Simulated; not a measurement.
# Nb4O5FK, r2SCAN: a self-consistent calculation at fixed positions

Program: an electronic-structure code (development build), plane waves with its own PAW datasets. The cell is a slab in vacuum. It was generated, and needn't be a real material.

## Input

Lengths are in Å, energies in eV and positions fractional. Keys for the starting density, mixing and convergence are left out.

```yaml
crystal:
  lattice:
    - [4.202277, 0.0, 0.0]
    - [-0.008774, 4.21713, 0.0]
    - [0.0, 0.0, 21.085131]
  atoms:
    - { symbol: Nb, position: [0.42727, 0.958414, 0.148571] }
    - { symbol: Nb, position: [0.988609, 0.490886, 0.146685] }
    - { symbol: O, position: [0.985009, 0.063474, 0.153259] }
    - { symbol: Nb, position: [0.499917, 0.520435, 0.245356] }
    - { symbol: Nb, position: [0.459208, 0.507618, 0.052861] }
    - { symbol: F, position: [0.505459, 0.582895, 0.346726] }
    - { symbol: O, position: [0.008416, 0.489152, 0.245799] }
    - { symbol: O, position: [0.454599, 0.009505, 0.24864] }
    - { symbol: O, position: [0.03262, 0.482237, 0.044634] }
    - { symbol: O, position: [0.517443, 0.965893, 0.040002] }
    - { symbol: K, position: [0.999929, 0.092982, 0.350764] }
kpoints:
  mp_grid: { grid: [4, 4, 1], shift: [0.5, 0.0, 0.0] }
magnetization:
  spin_polarized: false
scf:
  occupations: { method: fermi_dirac, width: 0.0104 }
  lower_state_search: "off"
hamiltonian:
  pseudopotentials: { kind: paw }
  xc: r2scan
basis:
  ecutwfc: 500
```

## Result

- Free energy: -23457.8558 eV per cell, -2132.5323 eV per atom (its zero depends on the PAW datasets)
- Energy extrapolated to zero smearing: -23457.8558 eV per cell
- Valence electrons: 98
- k-points at the start of the run: 8
- Spin: not polarised

Electrons near each atom are the smooth valence density's integral over a sphere (radii in Å: Nb 1.40, O 0.95, F 0.96, K 1.40). The spheres may overlap, only waves up to 11 Å⁻¹ are summed, and the values aren't ionic charges.

| Atom | Electrons |
|---|---|
| Nb 1 | 11.78 |
| Nb 2 | 12.07 |
| O 3 | 5.94 |
| Nb 4 | 11.49 |
| Nb 5 | 11.85 |
| F 6 | 6.72 |
| O 7 | 5.77 |
| O 8 | 5.74 |
| O 9 | 5.81 |
| O 10 | 5.68 |
| K 11 | 7.81 |

Long-wave Fourier components of the smooth valence density, as the integral over the cell of the density times exp(-iG·r), in electrons:

| h k l | d, Å | Re | Im |
|---|---|---|---|
| 0 0 1 | 21.085 | 33.8 | -70.3 |
| 0 0 2 | 10.543 | -18.1 | -29.1 |
| 0 0 3 | 7.028 | -0.20 | -8.52 |
| 0 0 4 | 5.271 | -3.48 | -11.3 |
| 0 1 0 | 4.217 | -13.7 | 0.96 |
| 0 0 5 | 4.217 | 2.60 | -2.19 |
| 1 0 0 | 4.202 | -11.5 | -7.27 |
| 0 1 1 | 4.135 | -5.94 | 9.70 |
| 0 1 -1 | 4.135 | -6.61 | -7.35 |
| 1 0 1 | 4.121 | -9.79 | 2.24 |
| 1 0 -1 | 4.121 | -0.17 | -11.2 |
| 0 1 2 | 3.916 | 1.29 | 2.85 |
| 0 1 -2 | 3.916 | -0.14 | -1.86 |
| 1 0 2 | 3.904 | -4.34 | 0.29 |

This state isn't known to be the ground state.
